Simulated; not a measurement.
# Cs2Cu4Br5, r2SCAN: a self-consistent calculation at fixed positions

Program: an electronic-structure code (development build), plane waves with its own PAW datasets. The cell is a crystal's, with a point defect. It was generated, and needn't be a real material.

## Input

Lengths are in Å, energies in eV and positions fractional. Keys for the starting density, mixing and convergence are left out.

```yaml
crystal:
  lattice:
    - [4.904998, 6.240715, 0.029887]
    - [5.024889, -6.33656, 0.025238]
    - [-0.032463, -0.002189, -6.007155]
  atoms:
    - { symbol: Cs, position: [0.645023, 0.32822, 0.772721] }
    - { symbol: Cs, position: [0.355157, 0.713884, 0.277581] }
    - { symbol: Cu, position: [0.836333, 0.861967, 0.045595] }
    - { symbol: Cu, position: [0.146572, 0.136174, 0.531709] }
    - { symbol: Cu, position: [0.173747, 0.147487, 0.975697] }
    - { symbol: Cu, position: [0.848586, 0.850719, 0.522737] }
    - { symbol: Br, position: [0.132887, 0.87275, 0.71332] }
    - { symbol: Br, position: [0.64503, 0.827083, 0.73509] }
    - { symbol: Br, position: [0.398108, 0.157291, 0.274307] }
    - { symbol: Br, position: [0.850635, 0.611618, 0.224625] }
    - { symbol: Br, position: [0.126956, 0.401381, 0.74352] }
kpoints:
  mp_grid: { grid: [3, 3, 3], shift: [0.5, 0.0, 0.0] }
magnetization:
  spin_polarized: false
scf:
  occupations: { method: gaussian, width: 0.113 }
  lower_state_search: "off"
hamiltonian:
  pseudopotentials: { kind: paw }
  xc: r2scan
total_charge: -1
basis:
  ecutwfc: 500
```

## Result

- Free energy: -51862.3861 eV per cell, -4714.7624 eV per atom (its zero depends on the PAW datasets)
- Energy extrapolated to zero smearing: -51862.3861 eV per cell
- Valence electrons: 130
- k-points at the start of the run: 14
- Spin: not polarised

Electrons near each atom are the smooth valence density's integral over a sphere (radii in Å: Cs 1.40, Cu 1.40, Br 1.40). The spheres may overlap, only waves up to 11 Å⁻¹ are summed, and the values aren't ionic charges.

| Atom | Electrons |
|---|---|
| Cs 1 | 6.68 |
| Cs 2 | 6.69 |
| Cu 3 | 18.45 |
| Cu 4 | 18.40 |
| Cu 5 | 18.25 |
| Cu 6 | 18.78 |
| Br 7 | 6.21 |
| Br 8 | 6.49 |
| Br 9 | 6.17 |
| Br 10 | 6.19 |
| Br 11 | 6.14 |

Long-wave Fourier components of the smooth valence density, as its integral over the cell times exp(-iG·r), in electrons:

| h k l | d, Å | Re | Im |
|---|---|---|---|
| 0 1 0 | 7.866 | 41.2 | 6.04 |
| 1 0 0 | 7.721 | 33.8 | -2.93 |
| 1 -1 0 | 6.288 | 65.3 | -8.07 |
| 0 0 1 | 6.007 | -2.57 | 9.07 |
| 1 1 0 | 4.964 | -25.5 | -0.78 |
| 0 1 -1 | 4.793 | -12.7 | -6.82 |
| 1 0 -1 | 4.762 | -5.97 | -4.94 |
| 0 1 1 | 4.755 | 8.15 | -0.38 |
| 1 0 1 | 4.720 | -0.03 | 8.40 |
| 1 -1 -1 | 4.345 | 3.12 | -5.04 |
| 1 -1 1 | 4.341 | -4.16 | 4.64 |
| 0 2 0 | 3.933 | -22.7 | 5.16 |
| 1 -2 0 | 3.889 | 53.2 | -3.54 |
| 2 0 0 | 3.860 | -30.0 | -3.46 |

This state isn't known to be the ground state.
